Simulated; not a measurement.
# Ge8Cu4Fe8, r2SCAN: a self-consistent calculation at fixed positions

Program: an electronic-structure code (development build), plane waves with its own PAW datasets. The cell is a slab in vacuum. It was generated, and needn't be a real material.

## Input

Lengths are in Å, energies in eV and positions fractional. Keys for the starting density, mixing and convergence are left out.

```yaml
crystal:
  lattice:
    - [5.047992, 0.0, 0.0]
    - [0.045751, 7.776665, 0.0]
    - [0.0, 0.0, 23.00061773]
  atoms:
    - { symbol: Ge, position: [0.271095, 0.396547, 0.46581558] }
    - { symbol: Ge, position: [0.273957, 0.664075, 0.61997103] }
    - { symbol: Ge, position: [0.742852, 0.860108, 0.3781718] }
    - { symbol: Ge, position: [0.802701, 0.113596, 0.52628585] }
    - { symbol: Cu, position: [0.994566, 0.133791, 0.42144357] }
    - { symbol: Cu, position: [0.010854, 0.374129, 0.57341197] }
    - { symbol: Cu, position: [0.496768, 0.149669, 0.41831675] }
    - { symbol: Cu, position: [0.519166, 0.369933, 0.57224652] }
    - { symbol: Fe, position: [0.258323, 0.887215, 0.36955529] }
    - { symbol: Fe, position: [0.258211, 0.131225, 0.52051231] }
    - { symbol: Fe, position: [0.755403, 0.371738, 0.47450561] }
    - { symbol: Fe, position: [0.783393, 0.62249, 0.63044471] }
    - { symbol: Fe, position: [0.982893, 0.63643, 0.4203395] }
    - { symbol: Fe, position: [0.026831, 0.871137, 0.57138155] }
    - { symbol: Fe, position: [0.517962, 0.640882, 0.43021735] }
    - { symbol: Fe, position: [0.54483, 0.865226, 0.57360632] }
    - { symbol: Ge, position: [0.278699, 0.846119, 0.47464178] }
    - { symbol: Ge, position: [0.301815, 0.099577, 0.62549971] }
    - { symbol: Ge, position: [0.777818, 0.403054, 0.37437307] }
    - { symbol: Ge, position: [0.762405, 0.658447, 0.51582495] }
kpoints:
  mp_grid: { grid: [4, 3, 1], shift: [0.5, 0.5, 0.0] }
magnetization:
  spin_polarized: false
scf:
  occupations: { method: fermi_dirac }
  lower_state_search: "off"
hamiltonian:
  pseudopotentials: { kind: paw }
  xc: r2scan
efield:
  axis: 3
  dipole_correction: true
basis:
  ecutwfc: 500
```

## Result

- Free energy: -96820.3491 eV per cell, -4841.0175 eV per atom (its zero depends on the PAW datasets)
- Energy extrapolated to zero smearing: -96819.9793 eV per cell
- Valence electrons: 316
- k-points at the start of the run: 6
- Spin: not polarised

Electrons near each atom are the smooth valence density's integral over a sphere (radii in Å: Ge 1.40, Cu 1.40, Fe 1.40). The spheres may overlap, only waves up to 11 Å⁻¹ are summed, and the values aren't ionic charges.

| Atom | Electrons |
|---|---|
| Ge 1 | 13.16 |
| Ge 2 | 13.02 |
| Ge 3 | 13.06 |
| Ge 4 | 13.26 |
| Cu 5 | 18.70 |
| Cu 6 | 18.57 |
| Cu 7 | 18.65 |
| Cu 8 | 18.57 |
| Fe 9 | 15.51 |
| Fe 10 | 16.08 |
| Fe 11 | 16.23 |
| Fe 12 | 15.42 |
| Fe 13 | 16.03 |
| Fe 14 | 15.99 |
| Fe 15 | 16.20 |
| Fe 16 | 15.98 |
| Ge 17 | 13.19 |
| Ge 18 | 12.78 |
| Ge 19 | 13.00 |
| Ge 20 | 13.20 |

Long-wave Fourier components of the smooth valence density, as its integral over the cell times exp(-iG·r), in electrons:

| h k l | d, Å | Re | Im |
|---|---|---|---|
| 0 0 1 | 23.001 | -272 | -4.05 |
| 0 0 2 | 11.500 | 160 | 6.19 |
| 0 1 0 | 7.777 | 0.29 | 0.83 |
| 0 0 3 | 7.667 | -34.7 | -5.51 |
| 0 1 1 | 7.367 | -1.97 | -5.50 |
| 0 1 -1 | 7.367 | 2.91 | 16.0 |
| 0 1 2 | 6.442 | 1.37 | -5.43 |
| 0 1 -2 | 6.442 | -5.75 | -32.3 |
| 0 0 4 | 5.750 | -54.5 | 2.39 |
| 0 1 3 | 5.460 | 0.89 | 24.4 |
| 0 1 -3 | 5.460 | 6.22 | 34.6 |
| 1 0 0 | 5.048 | -0.64 | 5.70 |
| 1 0 1 | 4.931 | 10.1 | -6.51 |
| 1 0 -1 | 4.931 | -9.28 | -3.51 |

This state isn't known to be the ground state.
